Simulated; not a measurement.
# Ge3LaAu2, a composed functional: a self-consistent calculation at fixed positions

Program: an electronic-structure code (development build), plane waves with its own PAW datasets. The cell is a known structure type with other elements put in, then strained and with its atoms displaced. It was generated, and needn't be a real material.

## Input

Lengths are in Å, energies in eV and positions fractional. Keys for the starting density, mixing and convergence are left out.

```yaml
crystal:
  lattice:
    - [5.511402, 0.00676, -0.026509]
    - [-2.749847, 4.750884, 0.008578]
    - [-0.020821, -0.004242, 4.33327]
  atoms:
    - { symbol: Ge, position: [0.504439, 0.00787, 0.517633] }
    - { symbol: Ge, position: [0.518224, 0.497881, 0.523785] }
    - { symbol: Ge, position: [0.005219, 0.509534, 0.49359] }
    - { symbol: La, position: [0.021988, 0.02009, 0.017987] }
    - { symbol: Au, position: [0.3433, 0.645472, 0.002136] }
    - { symbol: Au, position: [0.65724, 0.329857, 0.980912] }
kpoints:
  mp_grid: { grid: [4, 4, 4], shift: [0.5, 0.0, 0.0] }
magnetization:
  spin_polarized: false
scf:
  occupations: { method: fermi_dirac }
  lower_state_search: "off"
hamiltonian:
  pseudopotentials: { kind: paw }
  xc: { exchange: r2scan, correlation: pbesol }
basis:
  ecutwfc: 500
```

## Result

- Free energy: -45555.0462 eV per cell, -7592.5077 eV per atom (its zero depends on the PAW datasets)
- Energy extrapolated to zero smearing: -45555.0107 eV per cell
- Valence electrons: 91
- k-points at the start of the run: 32
- Spin: not polarised

Electrons near each atom are the smooth valence density's integral over a sphere (radii in Å: Ge 1.40, La 1.40, Au 1.40). The spheres may overlap, only waves up to 11 Å⁻¹ are summed, and the values aren't ionic charges.

| Atom | Electrons |
|---|---|
| Ge 1 | 13.11 |
| Ge 2 | 13.22 |
| Ge 3 | 13.10 |
| La 4 | 8.17 |
| Au 5 | 18.12 |
| Au 6 | 18.19 |

Long-wave Fourier components of the smooth valence density, as its integral over the cell times exp(-iG·r), in electrons:

| h k l | d, Å | Re | Im |
|---|---|---|---|
| 1 0 0 | 4.773 | -21.9 | 0.33 |
| 1 -1 0 | 4.763 | -17.2 | -1.17 |
| 0 1 0 | 4.754 | -21.8 | -2.24 |
| 0 0 1 | 4.333 | 1.85 | 3.35 |
| 1 0 -1 | 3.223 | 2.14 | 2.47 |
| 1 -1 -1 | 3.217 | 3.12 | 2.94 |
| 0 1 -1 | 3.206 | -0.69 | -0.43 |
| 0 1 1 | 3.199 | 2.24 | -2.61 |
| 1 -1 1 | 3.194 | 6.41 | 2.19 |
| 1 0 1 | 3.194 | -1.22 | -5.96 |
| 2 -1 0 | 2.756 | 15.5 | -0.02 |
| 1 1 0 | 2.750 | 15.4 | 1.43 |
| 1 -2 0 | 2.745 | 15.0 | -1.52 |
| 2 0 0 | 2.387 | 19.9 | -3.55 |

This state isn't known to be the ground state.
